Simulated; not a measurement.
# Ti2Ge4, PBEsol: a self-consistent calculation at fixed positions

Program: an electronic-structure code (development build), plane waves with its own PAW datasets. The cell is strained, with displaced atoms. It was generated, and needn't be a real material.

## Input

Lengths are in Å, energies in eV and positions fractional. Keys for the starting density, mixing and convergence are left out.

```yaml
crystal:
  lattice:
    - [-0.188799, 2.55822, 4.371698]
    - [-0.091533, -2.510754, 4.343916]
    - [4.435748, 2.448785, -0.130679]
  atoms:
    - { symbol: Ti, position: [0.949901, 0.966364, 0.928501] }
    - { symbol: Ti, position: [0.383506, 0.152705, 0.450174] }
    - { symbol: Ge, position: [0.714769, 0.255945, 0.644368] }
    - { symbol: Ge, position: [0.30815, 0.684459, 0.332322] }
    - { symbol: Ge, position: [0.5907, 0.941148, 0.759271] }
    - { symbol: Ge, position: [0.96725, 0.500706, 0.110694] }
kpoints:
  mp_grid: { grid: [5, 5, 4], shift: [0.5, 0.5, 0.5] }
magnetization:
  spin_polarized: false
scf:
  occupations: { method: fermi_dirac }
  lower_state_search: "off"
hamiltonian:
  pseudopotentials: { kind: paw }
  xc: pbesol
basis:
  ecutwfc: 420
```

## Result

- Free energy: -21960.3167 eV per cell, -3660.0528 eV per atom (its zero depends on the PAW datasets)
- Energy extrapolated to zero smearing: -21960.2437 eV per cell
- Valence electrons: 80
- k-points at the start of the run: 50
- Spin: not polarised

Electrons near each atom are the smooth valence density's integral over a sphere (radii in Å: Ti 1.40, Ge 1.40). The spheres may overlap, only waves up to 11 Å⁻¹ are summed, and the values aren't ionic charges.

| Atom | Electrons |
|---|---|
| Ti 1 | 11.27 |
| Ti 2 | 11.28 |
| Ge 3 | 13.54 |
| Ge 4 | 13.10 |
| Ge 5 | 13.70 |
| Ge 6 | 13.02 |

Long-wave Fourier components of the smooth valence density, as its integral over the cell times exp(-iG·r), in electrons:

| h k l | d, Å | Re | Im |
|---|---|---|---|
| 0 0 1 | 4.475 | -3.79 | 4.44 |
| 1 1 0 | 4.351 | -0.78 | 9.45 |
| 1 0 0 | 4.051 | -3.16 | 5.70 |
| 0 1 0 | 3.921 | 8.13 | -2.24 |
| 0 1 -1 | 3.920 | -13.0 | -12.5 |
| 1 0 1 | 3.848 | -0.01 | -0.46 |
| 1 1 -1 | 3.224 | -0.45 | -1.71 |
| 1 1 1 | 3.024 | -11.4 | -0.35 |
| 1 0 -1 | 2.547 | 38.5 | 13.8 |
| 1 -1 1 | 2.533 | 3.07 | 5.58 |
| 2 1 0 | 2.481 | 1.66 | -2.12 |
| 0 1 1 | 2.463 | 6.22 | 25.3 |
| 0 1 -2 | 2.462 | 12.3 | -21.6 |
| 1 2 -1 | 2.438 | -2.51 | 7.75 |

This state isn't known to be the ground state.
